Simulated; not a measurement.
# W4F12, PBE: a self-consistent calculation at fixed positions

Program: an electronic-structure code (development build), plane waves with its own PAW datasets. The cell is a slab in vacuum. It was generated, and needn't be a real material.

## Input

Lengths are in Å, energies in eV and positions fractional. Keys for the starting density, mixing and convergence are left out.

```yaml
crystal:
  lattice:
    - [8.713853, 0.0, 0.0]
    - [-0.060054, -4.116873, 0.0]
    - [0.0, 0.0, 21.13136142]
  atoms:
    - { symbol: W, position: [0.124195, 0.088353, 0.55763351], spin: 1.0 }
    - { symbol: W, position: [0.271998, 0.549125, 0.40257243], spin: 1.0 }
    - { symbol: W, position: [0.889674, 0.466544, 0.45233739], spin: 1.0 }
    - { symbol: W, position: [0.515026, 0.965237, 0.51627917], spin: 1.0 }
    - { symbol: F, position: [0.198229, 0.641906, 0.59775427] }
    - { symbol: F, position: [0.680399, 0.10257, 0.59277093] }
    - { symbol: F, position: [0.984223, 0.919567, 0.48018283] }
    - { symbol: F, position: [0.423402, 0.462927, 0.47498896] }
    - { symbol: F, position: [0.110864, 0.3974, 0.4717831] }
    - { symbol: F, position: [0.275591, 0.883472, 0.48198692] }
    - { symbol: F, position: [0.70214, 0.091539, 0.44408165] }
    - { symbol: F, position: [0.683889, 0.61671, 0.52442662] }
    - { symbol: F, position: [0.497388, 0.583139, 0.59190821] }
    - { symbol: F, position: [0.37555, 0.146261, 0.59080652] }
    - { symbol: F, position: [0.45115, 0.88477, 0.40224574] }
    - { symbol: F, position: [0.949241, 0.407474, 0.55081705] }
kpoints:
  mp_grid: { grid: [2, 5, 1], shift: [0.5, 0.5, 0.0] }
magnetization:
  spin_polarized: true
scf:
  occupations: { method: fermi_dirac }
hamiltonian:
  pseudopotentials: { kind: paw }
  xc: pbe
efield:
  axis: 3
  dipole_correction: true
basis:
  ecutwfc: 420
```

## Result

- Free energy: -51221.8172 eV per cell, -3201.3636 eV per atom (its zero depends on the PAW datasets)
- Energy extrapolated to zero smearing: -51221.7174 eV per cell
- Valence electrons: 140
- k-points at the start of the run: 5
- Spin: collinear
- Total spin moment of the cell: about 0.7 μB

Electrons near each atom are the smooth valence density's integral over a sphere (radii in Å: W 1.40, F 0.96). The spheres may overlap, only waves up to 11 Å⁻¹ are summed, and the values aren't ionic charges. The spin moments are the program's own, from other spheres that don't overlap.

| Atom | Electrons | Spin moment, μB |
|---|---|---|
| W 1 | 12.02 | 1.25 |
| W 2 | 12.15 | -1.51 |
| W 3 | 12.10 | 1.35 |
| W 4 | 11.82 | -0.79 |
| F 5 | 6.63 | 0.03 |
| F 6 | 6.56 | -0.01 |
| F 7 | 6.74 | 0.04 |
| F 8 | 6.73 | -0.02 |
| F 9 | 6.82 | 0.01 |
| F 10 | 6.76 | 0.00 |
| F 11 | 6.66 | 0.01 |
| F 12 | 6.66 | 0.01 |
| F 13 | 6.58 | 0.02 |
| F 14 | 6.63 | 0.01 |
| F 15 | 6.68 | -0.06 |
| F 16 | 6.72 | 0.02 |

Long-wave Fourier components of the smooth valence density, as its integral over the cell times exp(-iG·r), in electrons:

| h k l | d, Å | Re | Im |
|---|---|---|---|
| 0 0 1 | 21.131 | -127 | 2.71 |
| 0 0 2 | 10.566 | 94.0 | -4.60 |
| 1 0 0 | 8.713 | -8.07 | -17.9 |
| 1 0 1 | 8.055 | 4.31 | 12.9 |
| 1 0 -1 | 8.055 | 7.15 | 15.8 |
| 0 0 3 | 7.044 | -51.6 | 4.65 |
| 1 0 2 | 6.722 | 1.70 | -2.86 |
| 1 0 -2 | 6.722 | -1.38 | -8.34 |
| 1 0 3 | 5.478 | -6.89 | -8.03 |
| 1 0 -3 | 5.478 | -6.70 | -0.48 |
| 0 0 4 | 5.283 | 13.1 | -2.01 |
| 1 0 4 | 4.517 | 8.97 | 15.3 |
| 1 0 -4 | 4.517 | 12.9 | 6.42 |
| 2 0 0 | 4.356 | 4.87 | -0.07 |

This state isn't known to be the ground state.
